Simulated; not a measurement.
# O6TaYSr2, HSE06: a self-consistent calculation at fixed positions

Program: an electronic-structure code (development build), plane waves with its own PAW datasets. The cell is a known structure type with other elements put in, at an estimated volume. It was generated, and needn't be a real material.

## Input

Lengths are in Å, energies in eV and positions fractional. Keys for the starting density, mixing and convergence are left out.

```yaml
crystal:
  lattice:
    - [0.0, 5.806539, 0.0]
    - [5.806539, 0.0, 0.0]
    - [2.90327, 2.90327, -4.117985]
  atoms:
    - { symbol: O, position: [0.278, 0.242, 0.0] }
    - { symbol: O, position: [0.242, 0.722, 0.0] }
    - { symbol: O, position: [0.722, 0.758, 0.0] }
    - { symbol: O, position: [0.758, 0.278, 0.0] }
    - { symbol: Ta, position: [0.5, 0.5, 0.0] }
    - { symbol: O, position: [0.269, 0.269, 0.462] }
    - { symbol: O, position: [0.731, 0.731, 0.538] }
    - { symbol: "Y", position: [0.0, 0.0, 0.0] }
    - { symbol: Sr, position: [0.75, 0.25, 0.5] }
    - { symbol: Sr, position: [0.25, 0.75, 0.5] }
kpoints:
  mp_grid: { grid: [2, 2, 3], shift: [0, 0, 0] }
magnetization:
  spin_polarized: false
scf:
  occupations: { method: fermi_dirac }
hamiltonian:
  pseudopotentials: { kind: paw }
  xc: hse06
basis:
  ecutwfc: 420
```

## Result

The hybrid ran on the mesh above. Its free energy and density were then corrected to a 4×4×5 mesh, by adding the change that a PBE run showed between the two meshes.

- Free energy: -24297.5147 eV per cell, -2429.7515 eV per atom (its zero depends on the PAW datasets)
- Valence electrons: 80
- k-points at the start of the run: 8
- Spin: not polarised

Electrons near each atom are the smooth valence density's integral over a sphere (radii in Å: O 0.95, Ta 1.40, Y 1.40, Sr 1.40). The spheres may overlap, only waves up to 11 Å⁻¹ are summed, and the values aren't ionic charges.

| Atom | Electrons |
|---|---|
| O 1 | 5.81 |
| O 2 | 5.81 |
| O 3 | 5.81 |
| O 4 | 5.81 |
| Ta 5 | 12.22 |
| O 6 | 5.83 |
| O 7 | 5.83 |
| Y 8 | 9.39 |
| Sr 9 | 7.96 |
| Sr 10 | 7.96 |

Long-wave Fourier components of the smooth valence density, as its integral over the cell times exp(-iG·r), in electrons:

| h k l | d, Å | Re | Im |
|---|---|---|---|
| 0 1 0 | 4.746 | -4.22 | 0.00 |
| 1 0 0 | 4.746 | -4.22 | 0.00 |
| 0 1 1 | 4.746 | -4.22 | 0.00 |
| 1 0 1 | 4.746 | -4.22 | 0.00 |
| 0 0 1 | 4.118 | 14.1 | 0.00 |
| 1 1 1 | 4.106 | 13.5 | 0.00 |
| 1 -1 0 | 4.106 | 13.5 | 0.00 |
| 1 1 0 | 2.908 | 11.3 | 0.00 |
| 1 1 2 | 2.908 | 11.3 | 0.00 |
| 1 -1 1 | 2.908 | 11.3 | 0.00 |
| 1 -1 -1 | 2.908 | 11.3 | 0.00 |
| 0 2 1 | 2.903 | 11.7 | 0.00 |
| 2 0 1 | 2.903 | 11.7 | 0.00 |
| 0 1 -1 | 2.482 | 1.00 | 0.00 |

This state isn't known to be the ground state.
